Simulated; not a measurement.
# ScN4H12, a composed functional: a self-consistent calculation at fixed positions

Program: an electronic-structure code (development build), plane waves with its own PAW datasets. The system is an isolated atom, molecule or cluster in a periodic box.

## Input

Lengths are in Å, energies in eV and positions fractional. Keys for the starting density, mixing and convergence are left out.

```yaml
crystal:
  lattice:
    - [12.61338, 0.0, 0.0]
    - [0.0, 12.662964, 0.0]
    - [0.0, 0.0, 12.442784]
  atoms:
    - { symbol: Sc, position: [0.506896088, 0.493109605, 0.525898513] }
    - { symbol: "N", position: [0.571586061, 0.660474735, 0.558404757] }
    - { symbol: H, position: [0.577724996, 0.701444083, 0.492134105] }
    - { symbol: H, position: [0.519191991, 0.694612668, 0.613185183] }
    - { symbol: H, position: [0.641994876, 0.652770492, 0.593916381] }
    - { symbol: "N", position: [0.349993474, 0.469738963, 0.61879325] }
    - { symbol: H, position: [0.299729569, 0.527876048, 0.58668173] }
    - { symbol: H, position: [0.326776409, 0.394567743, 0.598818318] }
    - { symbol: H, position: [0.356678266, 0.471537973, 0.696161006] }
    - { symbol: "N", position: [0.62816546, 0.365198393, 0.584711377] }
    - { symbol: H, position: [0.700270431, 0.375508902, 0.543448693] }
    - { symbol: H, position: [0.639422648, 0.374589564, 0.665164251] }
    - { symbol: H, position: [0.600450352, 0.298555917, 0.568544025] }
    - { symbol: "N", position: [0.485986535, 0.473137342, 0.344740002] }
    - { symbol: H, position: [0.503638051, 0.54286386, 0.303838994] }
    - { symbol: H, position: [0.530320127, 0.414814845, 0.314639577] }
    - { symbol: H, position: [0.406755539, 0.459963223, 0.328617579] }
kpoints:
  mp_grid: { grid: [1, 1, 1], shift: [0.0, 0.0, 0.0] }
magnetization:
  spin_polarized: false
scf:
  occupations: { method: fermi_dirac }
  lower_state_search: "off"
hamiltonian:
  pseudopotentials: { kind: paw }
  xc: { exchange: r2scan, correlation: pbesol }
basis:
  ecutwfc: 500
```

## Result

- Free energy: -3882.6672 eV per cell, -228.3922 eV per atom (its zero depends on the PAW datasets)
- Energy extrapolated to zero smearing: -3882.5315 eV per cell
- Valence electrons: 43
- k-points at the start of the run: 1
- Spin: not polarised

Electrons near each atom are the smooth valence density's integral over a sphere (radii in Å: Sc 1.40, N 1.02, H 0.66). The spheres may overlap, only waves up to 11 Å⁻¹ are summed, and the values aren't ionic charges.

| Atom | Electrons |
|---|---|
| Sc 1 | 9.55 |
| N 2 | 5.56 |
| H 3 | 1.03 |
| H 4 | 0.91 |
| H 5 | 1.00 |
| N 6 | 5.54 |
| H 7 | 0.89 |
| H 8 | 0.94 |
| H 9 | 1.06 |
| N 10 | 5.57 |
| H 11 | 0.89 |
| H 12 | 0.95 |
| H 13 | 1.13 |
| N 14 | 5.51 |
| H 15 | 0.91 |
| H 16 | 0.99 |
| H 17 | 0.93 |

Long-wave Fourier components of the smooth valence density, as its integral over the cell times exp(-iG·r), in electrons:

| h k l | d, Å | Re | Im |
|---|---|---|---|
| 0 1 0 | 12.663 | -34.0 | -2.43 |
| 1 0 0 | 12.613 | -34.1 | 2.32 |
| 0 0 1 | 12.443 | -33.2 | 7.05 |
| 1 1 0 | 8.937 | 27.3 | 1.59 |
| 1 -1 0 | 8.937 | 27.2 | 0.42 |
| 0 1 1 | 8.875 | 26.5 | -3.12 |
| 0 1 -1 | 8.875 | 25.4 | 5.23 |
| 1 0 1 | 8.858 | 26.0 | -6.34 |
| 1 0 -1 | 8.858 | 27.0 | 0.05 |
| 1 1 1 | 7.258 | -21.3 | 2.04 |
| 1 1 -1 | 7.258 | -20.5 | -0.94 |
| 1 -1 1 | 7.258 | -22.2 | 0.68 |
| 1 -1 -1 | 7.258 | -19.6 | -0.84 |
| 0 2 0 | 6.332 | 16.8 | 6.26 |

This state isn't known to be the ground state.
